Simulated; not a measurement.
# Al7As8, r2SCAN: a self-consistent calculation at fixed positions

Program: an electronic-structure code (development build), plane waves with its own PAW datasets. The cell is a crystal's, with a point defect. It was generated, and needn't be a real material.

## Input

Lengths are in Å, energies in eV and positions fractional. Keys for the starting density, mixing and convergence are left out.

```yaml
crystal:
  lattice:
    - [0.0, 5.72403414, 5.72403414]
    - [5.72403414, 0.0, 5.72403414]
    - [5.72403414, 5.72403414, 0.0]
  atoms:
    - { symbol: Al, position: [0.0, 0.0, 0.5] }
    - { symbol: Al, position: [0.0, 0.5, 0.0] }
    - { symbol: Al, position: [0.0, 0.5, 0.5] }
    - { symbol: Al, position: [0.5, 0.0, 0.0] }
    - { symbol: Al, position: [0.5, 0.0, 0.5] }
    - { symbol: Al, position: [0.5, 0.5, 0.0] }
    - { symbol: Al, position: [0.5, 0.5, 0.5] }
    - { symbol: As, position: [0.123296138, 0.123296138, 0.123296138] }
    - { symbol: As, position: [0.123296138, 0.123296138, 0.630111586] }
    - { symbol: As, position: [0.123296138, 0.630111586, 0.123296138] }
    - { symbol: As, position: [0.125, 0.625, 0.625] }
    - { symbol: As, position: [0.630111586, 0.123296138, 0.123296138] }
    - { symbol: As, position: [0.625, 0.125, 0.625] }
    - { symbol: As, position: [0.625, 0.625, 0.125] }
    - { symbol: As, position: [0.625, 0.625, 0.625] }
kpoints:
  mp_grid: { grid: [3, 3, 3], shift: [0.0, 0.0, 0.0] }
magnetization:
  spin_polarized: true
  initial_magnetization: 3.0
scf:
  occupations: { method: gaussian, width: 0.0377 }
hamiltonian:
  pseudopotentials: { kind: paw }
  xc: r2scan
basis:
  ecutwfc: 500
```

## Result

- Free energy: -42705.1605 eV per cell, -2847.0107 eV per atom (its zero depends on the PAW datasets)
- Energy extrapolated to zero smearing: -42705.1582 eV per cell
- Valence electrons: 141
- k-points at the start of the run: 4
- Spin: collinear
- Total spin moment of the cell: about 0.2 μB

Electrons near each atom are the smooth valence density's integral over a sphere (radii in Å: Al 1.40, As 1.40). The spheres may overlap, only waves up to 11 Å⁻¹ are summed, and the values aren't ionic charges. The spin moments are the program's own, from other spheres that don't overlap.

| Atom | Electrons | Spin moment, μB |
|---|---|---|
| Al 1 | 2.10 | 0.00 |
| Al 2 | 2.10 | 0.00 |
| Al 3 | 2.10 | 0.00 |
| Al 4 | 2.10 | 0.00 |
| Al 5 | 2.10 | 0.00 |
| Al 6 | 2.10 | 0.00 |
| Al 7 | 2.11 | 0.00 |
| As 8 | 14.06 | 0.03 |
| As 9 | 14.06 | 0.03 |
| As 10 | 14.06 | 0.03 |
| As 11 | 14.32 | 0.00 |
| As 12 | 14.06 | 0.03 |
| As 13 | 14.32 | 0.00 |
| As 14 | 14.32 | 0.00 |
| As 15 | 14.32 | 0.00 |

Long-wave Fourier components of the smooth valence density, as its integral over the cell times exp(-iG·r), in electrons:

| h k l | d, Å | Re | Im |
|---|---|---|---|
| 0 0 1 | 6.609 | -1.46 | 0.63 |
| 0 1 0 | 6.609 | -1.46 | 0.63 |
| 1 0 0 | 6.609 | -1.46 | 0.63 |
| 1 1 1 | 6.609 | -1.46 | -0.63 |
| 0 1 1 | 5.724 | -0.71 | 0.00 |
| 1 0 1 | 5.724 | -0.71 | 0.00 |
| 1 1 0 | 5.724 | -0.71 | 0.00 |
| 0 1 -1 | 4.048 | -1.06 | 0.00 |
| 1 0 -1 | 4.048 | -1.06 | 0.00 |
| 1 1 2 | 4.048 | -1.06 | 0.00 |
| 1 2 1 | 4.048 | -1.06 | 0.00 |
| 1 -1 0 | 4.048 | -1.06 | 0.00 |
| 2 1 1 | 4.048 | -1.06 | 0.00 |
| 0 1 2 | 3.452 | -0.49 | -0.01 |

This state isn't known to be the ground state.
